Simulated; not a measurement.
# MgHf7O16, r2SCAN: a self-consistent calculation at fixed positions

Program: an electronic-structure code (development build), plane waves with its own PAW datasets. The cell is a crystal's, with a point defect. It was generated, and needn't be a real material.

## Input

Lengths are in Å, energies in eV and positions fractional. Keys for the starting density, mixing and convergence are left out.

```yaml
crystal:
  lattice:
    - [0.0, 5.11643255, 5.11643255]
    - [5.11643255, 0.0, 5.11643255]
    - [5.11643255, 5.11643255, 0.0]
  atoms:
    - { symbol: Mg, position: [0.0, 0.0, 0.0] }
    - { symbol: Hf, position: [0.0, 0.0, 0.5] }
    - { symbol: Hf, position: [0.0, 0.5, 0.0] }
    - { symbol: Hf, position: [0.0, 0.5, 0.5] }
    - { symbol: Hf, position: [0.5, 0.0, 0.0] }
    - { symbol: Hf, position: [0.5, 0.0, 0.5] }
    - { symbol: Hf, position: [0.5, 0.5, 0.0] }
    - { symbol: Hf, position: [0.5, 0.5, 0.5] }
    - { symbol: O, position: [0.125, 0.125, 0.125], spin: 0.25 }
    - { symbol: O, position: [0.125, 0.125, 0.625], spin: 0.25 }
    - { symbol: O, position: [0.125, 0.625, 0.125], spin: 0.25 }
    - { symbol: O, position: [0.125, 0.625, 0.625] }
    - { symbol: O, position: [0.625, 0.125, 0.125], spin: 0.25 }
    - { symbol: O, position: [0.625, 0.125, 0.625] }
    - { symbol: O, position: [0.625, 0.625, 0.125] }
    - { symbol: O, position: [0.625, 0.625, 0.625] }
    - { symbol: O, position: [0.375, 0.375, 0.375] }
    - { symbol: O, position: [0.375, 0.375, 0.875] }
    - { symbol: O, position: [0.375, 0.875, 0.375] }
    - { symbol: O, position: [0.375, 0.875, 0.875], spin: 0.25 }
    - { symbol: O, position: [0.875, 0.375, 0.375] }
    - { symbol: O, position: [0.875, 0.375, 0.875], spin: 0.25 }
    - { symbol: O, position: [0.875, 0.875, 0.375], spin: 0.25 }
    - { symbol: O, position: [0.875, 0.875, 0.875], spin: 0.25 }
kpoints:
  mp_grid: { grid: [3, 3, 3], shift: [0.0, 0.0, 0.0] }
magnetization:
  spin_polarized: true
scf:
  occupations: { method: fermi_dirac }
hamiltonian:
  pseudopotentials: { kind: paw }
  xc: r2scan
basis:
  ecutwfc: 500
```

## Result

- Free energy: -121194.6775 eV per cell, -5049.7782 eV per atom (its zero depends on the PAW datasets)
- Energy extrapolated to zero smearing: -121194.5239 eV per cell
- Valence electrons: 288
- k-points at the start of the run: 4
- Spin: collinear, with every site's spin moment under 0.01 μB

Electrons near each atom are the smooth valence density's integral over a sphere (radii in Å: Mg 1.40, Hf 1.40, O 0.95). The spheres may overlap, only waves up to 11 Å⁻¹ are summed, and the values aren't ionic charges.

| Atom | Electrons |
|---|---|
| Mg 1 | 9.23 |
| Hf 2 | 23.99 |
| Hf 3 | 23.99 |
| Hf 4 | 23.99 |
| Hf 5 | 23.99 |
| Hf 6 | 23.99 |
| Hf 7 | 23.99 |
| Hf 8 | 23.99 |
| O 9 | 5.75 |
| O 10 | 5.75 |
| O 11 | 5.75 |
| O 12 | 5.81 |
| O 13 | 5.75 |
| O 14 | 5.81 |
| O 15 | 5.81 |
| O 16 | 5.81 |
| O 17 | 5.81 |
| O 18 | 5.81 |
| O 19 | 5.81 |
| O 20 | 5.75 |
| O 21 | 5.81 |
| O 22 | 5.75 |
| O 23 | 5.75 |
| O 24 | 5.75 |

Long-wave Fourier components of the smooth valence density, as its integral over the cell times exp(-iG·r), in electrons:

| h k l | d, Å | Re | Im |
|---|---|---|---|
| 0 0 1 | 5.908 | -13.9 | 0.00 |
| 0 1 0 | 5.908 | -13.9 | 0.00 |
| 1 0 0 | 5.908 | -13.9 | 0.00 |
| 1 1 1 | 5.908 | -13.9 | 0.00 |
| 0 1 1 | 5.116 | -13.4 | 0.00 |
| 1 0 1 | 5.116 | -13.4 | 0.00 |
| 1 1 0 | 5.116 | -13.4 | 0.00 |
| 0 1 -1 | 3.618 | -11.6 | 0.00 |
| 1 0 -1 | 3.618 | -11.6 | 0.00 |
| 1 1 2 | 3.618 | -11.6 | 0.00 |
| 1 2 1 | 3.618 | -11.6 | 0.00 |
| 1 -1 0 | 3.618 | -11.6 | 0.00 |
| 2 1 1 | 3.618 | -11.6 | 0.00 |
| 0 1 2 | 3.085 | -10.4 | 0.00 |

This state isn't known to be the ground state.
